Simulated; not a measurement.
# Pb2Co2Br2O2, PBEsol: a self-consistent calculation at fixed positions

Program: an electronic-structure code (development build), plane waves with its own PAW datasets. The cell is a known structure type with other elements put in, then strained and with its atoms displaced. It was generated, and needn't be a real material.

## Input

Lengths are in Å, energies in eV and positions fractional. Keys for the starting density, mixing and convergence are left out.

```yaml
crystal:
  lattice:
    - [3.882945, 0.144285, -0.004123]
    - [0.144285, 3.663765, -0.041372]
    - [-0.011464, -0.115043, 10.433755]
  atoms:
    - { symbol: Pb, position: [0.220881, 0.231701, 0.890669] }
    - { symbol: Pb, position: [0.782782, 0.739846, 0.113641] }
    - { symbol: Co, position: [0.235561, 0.248527, 0.350609] }
    - { symbol: Co, position: [0.697308, 0.72567, 0.659153] }
    - { symbol: Br, position: [0.231406, 0.291143, 0.595898] }
    - { symbol: Br, position: [0.756848, 0.732675, 0.404034] }
    - { symbol: O, position: [0.755583, 0.29632, 0.013877] }
    - { symbol: O, position: [0.220171, 0.770536, 0.98578] }
kpoints:
  mp_grid: { grid: [5, 5, 2], shift: [0.5, 0.5, 0.0] }
magnetization:
  spin_polarized: false
scf:
  occupations: { method: methfessel_paxton, width: 0.0474 }
  lower_state_search: "off"
hamiltonian:
  pseudopotentials: { kind: paw }
  xc: pbesol
basis:
  ecutwfc: 420
```

## Result

- Free energy: -40283.0293 eV per cell, -5035.3787 eV per atom (its zero depends on the PAW datasets)
- Energy extrapolated to zero smearing: -40283.0289 eV per cell
- Valence electrons: 88
- k-points at the start of the run: 26
- Spin: not polarised

Electrons near each atom are the smooth valence density's integral over a sphere (radii in Å: Pb 1.40, Co 1.39, Br 1.40, O 0.95). The spheres may overlap, only waves up to 11 Å⁻¹ are summed, and the values aren't ionic charges.

| Atom | Electrons |
|---|---|
| Pb 1 | 12.28 |
| Pb 2 | 12.34 |
| Co 3 | 16.17 |
| Co 4 | 16.14 |
| Br 5 | 6.11 |
| Br 6 | 6.07 |
| O 7 | 5.77 |
| O 8 | 5.77 |

Long-wave Fourier components of the smooth valence density, as its integral over the cell times exp(-iG·r), in electrons:

| h k l | d, Å | Re | Im |
|---|---|---|---|
| 0 0 1 | 10.432 | 2.41 | 0.31 |
| 0 0 2 | 5.216 | 7.24 | 0.60 |
| 1 0 0 | 3.874 | 2.04 | -0.62 |
| 0 1 0 | 3.655 | -3.67 | 0.16 |
| 1 0 -1 | 3.633 | 10.3 | 5.66 |
| 1 0 1 | 3.631 | -0.57 | -3.76 |
| 0 0 3 | 3.477 | 28.3 | -2.02 |
| 0 1 -1 | 3.474 | 9.53 | 1.77 |
| 0 1 1 | 3.426 | -6.21 | -0.31 |
| 1 0 -2 | 3.111 | -31.3 | -6.18 |
| 1 0 2 | 3.109 | 37.3 | 3.13 |
| 0 1 -2 | 3.025 | -31.8 | -5.42 |
| 0 1 2 | 2.963 | 31.0 | 2.17 |
| 1 1 0 | 2.766 | -32.3 | -8.78 |

This state isn't known to be the ground state.
